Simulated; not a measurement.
# SnErAu, PBE: a self-consistent calculation at fixed positions

Program: an electronic-structure code (development build), plane waves with its own PAW datasets. The cell is a known structure type with other elements put in, at an estimated volume. It was generated, and needn't be a real material.

## Input

Lengths are in Å, energies in eV and positions fractional. Keys for the starting density, mixing and convergence are left out.

```yaml
crystal:
  lattice:
    - [0.0, 3.331196, 3.331196]
    - [3.331196, 0.0, 3.331196]
    - [3.331196, 3.331196, 0.0]
  atoms:
    - { symbol: Sn, position: [0.0, 0.0, 0.0] }
    - { symbol: Er, position: [0.5, 0.5, 0.5] }
    - { symbol: Au, position: [0.25, 0.25, 0.25] }
kpoints:
  mp_grid: { grid: [5, 5, 5], shift: [0.0, 0.0, 0.0] }
magnetization:
  spin_polarized: false
scf:
  occupations: { method: fermi_dirac, width: 0.0103 }
  lower_state_search: "off"
hamiltonian:
  pseudopotentials: { kind: paw }
  xc: pbe
basis:
  ecutwfc: 420
```

## Result

- Free energy: -31261.3831 eV per cell, -10420.4610 eV per atom (its zero depends on the PAW datasets)
- Energy extrapolated to zero smearing: -31261.3730 eV per cell
- Valence electrons: 55
- k-points at the start of the run: 10
- Spin: not polarised

Electrons near each atom are the smooth valence density's integral over a sphere (radii in Å: Sn 1.40, Er 1.40, Au 1.40). The spheres may overlap, only waves up to 11 Å⁻¹ are summed, and the values aren't ionic charges.

| Atom | Electrons |
|---|---|
| Sn 1 | 12.30 |
| Er 2 | 20.06 |
| Au 3 | 18.02 |

Long-wave Fourier components of the smooth valence density, as its integral over the cell times exp(-iG·r), in electrons:

| h k l | d, Å | Re | Im |
|---|---|---|---|
| 0 1 0 | 3.846 | -6.86 | -14.0 |
| 1 0 0 | 3.846 | -6.86 | -14.0 |
| 0 0 1 | 3.846 | -6.86 | -14.0 |
| 1 1 1 | 3.846 | -6.86 | 14.0 |
| 0 1 1 | 3.331 | 11.6 | 0.00 |
| 1 0 1 | 3.331 | 11.6 | 0.00 |
| 1 1 0 | 3.331 | 11.6 | 0.00 |
| 1 -1 0 | 2.356 | 27.4 | 0.00 |
| 0 1 -1 | 2.356 | 27.4 | 0.00 |
| 1 0 -1 | 2.356 | 27.4 | 0.00 |
| 1 1 2 | 2.356 | 27.4 | 0.00 |
| 1 2 1 | 2.356 | 27.4 | 0.00 |
| 2 1 1 | 2.356 | 27.4 | 0.00 |
| 0 2 1 | 2.009 | -5.11 | 6.97 |

This state isn't known to be the ground state.
